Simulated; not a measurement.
# NiF6Pt, PBE +U: a self-consistent calculation at fixed positions

Program: an electronic-structure code (development build), plane waves with its own PAW datasets. The cell is a slab in vacuum. It was generated, and needn't be a real material.

## Input

Lengths are in Å, energies in eV and positions fractional. Keys for the starting density, mixing and convergence are left out.

```yaml
crystal:
  lattice:
    - [5.108749, 0.0, 0.0]
    - [-2.457701, -4.850355, 0.0]
    - [0.0, 0.0, 20.56287542]
  atoms:
    - { symbol: Ni, position: [0.207021, 0.712355, 0.56056557], spin: 2.0 }
    - { symbol: F, position: [0.091823, 0.869674, 0.48607089] }
    - { symbol: F, position: [0.637458, 0.938137, 0.53842489] }
    - { symbol: F, position: [0.593699, 0.768996, 0.41336631] }
    - { symbol: F, position: [0.683395, 0.293661, 0.43827935] }
    - { symbol: F, position: [0.773386, 0.489537, 0.58663369] }
    - { symbol: F, position: [0.166339, 0.391268, 0.51144839] }
    - { symbol: Pt, position: [0.881759, 0.082275, 0.46102385] }
kpoints:
  mp_grid: { grid: [4, 4, 1], shift: [0.5, 0.5, 0.0] }
magnetization:
  spin_polarized: true
  magnetic_field: -9.75
scf:
  occupations: { method: fermi_dirac }
hamiltonian:
  pseudopotentials: { kind: paw }
  xc: pbe
  hubbard:
    projectors: all-electron-ortho-atomic
    sites: [{ species: Ni, l: d, u_eff: 6.67 }]
efield:
  axis: 3
  dipole_correction: true
basis:
  ecutwfc: 420
```

## Result

- Free energy: -23203.5862 eV per cell, -2900.4483 eV per atom (its zero depends on the PAW datasets)
- Energy extrapolated to zero smearing: -23203.4909 eV per cell
- Valence electrons: 78
- k-points at the start of the run: 8
- Spin: collinear
- Total spin moment of the cell: about -1.1 μB

Electrons near each atom are the smooth valence density's integral over a sphere (radii in Å: Ni 1.38, F 0.96, Pt 1.40). The spheres may overlap, only waves up to 11 Å⁻¹ are summed, and the values aren't ionic charges. The spin moments are the program's own, from other spheres that don't overlap.

| Atom | Electrons | Spin moment, μB |
|---|---|---|
| Ni 1 | 17.11 | -1.71 |
| F 2 | 6.72 | 0.00 |
| F 3 | 6.68 | 0.08 |
| F 4 | 6.63 | 0.07 |
| F 5 | 6.64 | 0.07 |
| F 6 | 6.59 | -0.04 |
| F 7 | 6.73 | -0.01 |
| Pt 8 | 17.26 | 0.37 |

Eigenvalues of the Hubbard occupation matrices (spin up; spin down):

- Ni 1 3d: 0.06 0.11 1.00 1.00 1.00; 0.99 1.00 1.00 1.00 1.00

Long-wave Fourier components of the smooth valence density, as its integral over the cell times exp(-iG·r), in electrons:

| h k l | d, Å | Re | Im |
|---|---|---|---|
| 0 0 1 | 20.563 | -72.8 | 1.22 |
| 0 0 2 | 10.281 | 58.5 | -2.13 |
| 0 0 3 | 6.854 | -38.6 | 2.51 |
| 0 0 4 | 5.141 | 17.6 | -2.26 |
| 0 1 0 | 4.850 | 6.38 | 10.9 |
| 0 1 1 | 4.721 | -12.8 | -16.3 |
| 0 1 -1 | 4.721 | -1.15 | -2.82 |
| 1 0 0 | 4.557 | 11.7 | 6.36 |
| 1 -1 0 | 4.483 | -14.3 | 13.7 |
| 1 0 1 | 4.449 | -4.64 | -2.92 |
| 1 0 -1 | 4.449 | -19.1 | -7.13 |
| 0 1 2 | 4.387 | 19.7 | 17.8 |
| 0 1 -2 | 4.387 | -2.74 | -6.04 |
| 1 -1 1 | 4.380 | 18.6 | -20.8 |

This state isn't known to be the ground state.
